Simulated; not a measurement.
# In2N2Sc6, PBE: a self-consistent calculation at fixed positions

Program: an electronic-structure code (development build), plane waves with its own PAW datasets. The cell is strained, with displaced atoms. It was generated, and needn't be a real material.

## Input

Lengths are in Å, energies in eV and positions fractional. Keys for the starting density, mixing and convergence are left out.

```yaml
crystal:
  lattice:
    - [4.428753, -0.002232, -4.415033]
    - [-0.007998, 4.386827, -0.005766]
    - [4.380625, -0.013764, 4.366905]
  atoms:
    - { symbol: In, position: [0.012312, 0.044068, 0.981209] }
    - { symbol: In, position: [0.5003, 0.031962, 0.529431] }
    - { symbol: "N", position: [0.971937, 0.491366, 0.513594] }
    - { symbol: "N", position: [0.500553, 0.526769, 0.017592] }
    - { symbol: Sc, position: [0.270189, 0.474007, 0.230418] }
    - { symbol: Sc, position: [0.755114, 0.451959, 0.739802] }
    - { symbol: Sc, position: [0.234874, 0.491794, 0.763182] }
    - { symbol: Sc, position: [0.785279, 0.523334, 0.265719] }
    - { symbol: Sc, position: [0.977717, 0.002864, 0.464774] }
    - { symbol: Sc, position: [0.480369, 0.005944, 0.013933] }
kpoints:
  mp_grid: { grid: [3, 4, 3], shift: [0.0, 0.5, 0.5] }
magnetization:
  spin_polarized: false
scf:
  occupations: { method: fermi_dirac }
  lower_state_search: "off"
hamiltonian:
  pseudopotentials: { kind: paw }
  xc: pbe
basis:
  ecutwfc: 420
```

## Result

- Free energy: -24787.1759 eV per cell, -2478.7176 eV per atom (its zero depends on the PAW datasets)
- Energy extrapolated to zero smearing: -24787.0891 eV per cell
- Valence electrons: 102
- k-points at the start of the run: 18
- Spin: not polarised

Electrons near each atom are the smooth valence density's integral over a sphere (radii in Å: In 1.40, N 1.02, Sc 1.40). The spheres may overlap, only waves up to 11 Å⁻¹ are summed, and the values aren't ionic charges.

| Atom | Electrons |
|---|---|
| In 1 | 11.79 |
| In 2 | 11.72 |
| N 3 | 5.08 |
| N 4 | 4.97 |
| Sc 5 | 9.97 |
| Sc 6 | 10.00 |
| Sc 7 | 9.76 |
| Sc 8 | 10.02 |
| Sc 9 | 9.83 |
| Sc 10 | 9.83 |

Long-wave Fourier components of the smooth valence density, as its integral over the cell times exp(-iG·r), in electrons:

| h k l | d, Å | Re | Im |
|---|---|---|---|
| 1 0 0 | 6.253 | 1.95 | 0.01 |
| 0 0 1 | 6.185 | 0.71 | 0.45 |
| 1 0 1 | 4.404 | -5.10 | -7.34 |
| 1 0 -1 | 4.391 | -5.16 | -6.05 |
| 0 1 0 | 4.387 | -5.02 | -7.73 |
| 1 -1 0 | 3.592 | -1.17 | 0.27 |
| 1 1 0 | 3.590 | -2.36 | -1.93 |
| 0 1 -1 | 3.586 | -3.29 | -0.63 |
| 0 1 1 | 3.571 | 2.88 | 0.47 |
| 2 0 0 | 3.127 | 9.96 | 7.11 |
| 1 -1 1 | 3.114 | 9.65 | -1.41 |
| 1 1 -1 | 3.107 | 8.55 | -4.26 |
| 1 1 1 | 3.103 | 9.38 | -1.75 |
| 1 -1 -1 | 3.099 | 10.1 | 10.2 |

This state isn't known to be the ground state.
